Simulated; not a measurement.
# Ba2RhCl6Mg, PBE: a self-consistent calculation at fixed positions

Program: an electronic-structure code (development build), plane waves with its own PAW datasets. The cell is a known structure type with other elements put in, then strained and with its atoms displaced. It was generated, and needn't be a real material.

## Input

Lengths are in Å, energies in eV and positions fractional. Keys for the starting density, mixing and convergence are left out.

```yaml
crystal:
  lattice:
    - [0.04671, 4.900328, 5.166368]
    - [4.791108, 0.239454, 4.973624]
    - [4.842484, 4.75896, 0.188078]
  atoms:
    - { symbol: Ba, position: [0.237831, 0.252056, 0.251932] }
    - { symbol: Ba, position: [0.756953, 0.729779, 0.767982] }
    - { symbol: Rh, position: [0.992129, 0.0042, 0.00491] }
    - { symbol: Cl, position: [0.766353, 0.240133, 0.234967] }
    - { symbol: Cl, position: [0.217424, 0.775481, 0.256956] }
    - { symbol: Cl, position: [0.22184, 0.75996, 0.76611] }
    - { symbol: Cl, position: [0.760855, 0.247566, 0.756331] }
    - { symbol: Cl, position: [0.250362, 0.253006, 0.738295] }
    - { symbol: Cl, position: [0.756713, 0.767951, 0.235995] }
    - { symbol: Mg, position: [0.495882, 0.497662, 0.505724] }
kpoints:
  mp_grid: { grid: [3, 4, 4], shift: [0.0, 0.0, 0.0] }
magnetization:
  spin_polarized: false
scf:
  occupations: { method: fermi_dirac, width: 0.0644 }
  lower_state_search: "off"
hamiltonian:
  pseudopotentials: { kind: paw }
  xc: pbe
basis:
  ecutwfc: 420
```

## Result

- Free energy: -26716.8169 eV per cell, -2671.6817 eV per atom (its zero depends on the PAW datasets)
- Energy extrapolated to zero smearing: -26716.7850 eV per cell
- Valence electrons: 89
- k-points at the start of the run: 26
- Spin: not polarised

Electrons near each atom are the smooth valence density's integral over a sphere (radii in Å: Ba 1.40, Rh 1.40, Cl 1.28, Mg 1.40). The spheres may overlap, only waves up to 11 Å⁻¹ are summed, and the values aren't ionic charges.

| Atom | Electrons |
|---|---|
| Ba 1 | 7.30 |
| Ba 2 | 7.31 |
| Rh 3 | 16.86 |
| Cl 4 | 6.42 |
| Cl 5 | 6.41 |
| Cl 6 | 6.37 |
| Cl 7 | 6.41 |
| Cl 8 | 6.32 |
| Cl 9 | 6.35 |
| Mg 10 | 9.15 |

Long-wave Fourier components of the smooth valence density, as its integral over the cell times exp(-iG·r), in electrons:

| h k l | d, Å | Re | Im |
|---|---|---|---|
| 1 1 1 | 5.749 | 6.95 | -0.19 |
| 1 0 0 | 5.672 | 10.3 | 0.69 |
| 0 0 1 | 5.461 | 7.81 | -0.20 |
| 0 1 0 | 5.380 | 7.20 | -0.65 |
| 1 1 0 | 4.964 | 21.1 | 1.03 |
| 0 1 1 | 4.793 | 21.0 | -1.95 |
| 1 0 1 | 4.698 | 21.1 | 1.46 |
| 2 1 1 | 3.555 | 20.0 | 1.64 |
| 1 0 -1 | 3.452 | 19.6 | 3.54 |
| 1 2 1 | 3.444 | 19.5 | -0.35 |
| 1 1 2 | 3.390 | 19.4 | -0.03 |
| 1 -1 0 | 3.321 | 19.3 | -0.43 |
| 0 1 -1 | 3.286 | 18.8 | 2.80 |
| 2 2 1 | 3.041 | 3.40 | -0.12 |

This state isn't known to be the ground state.
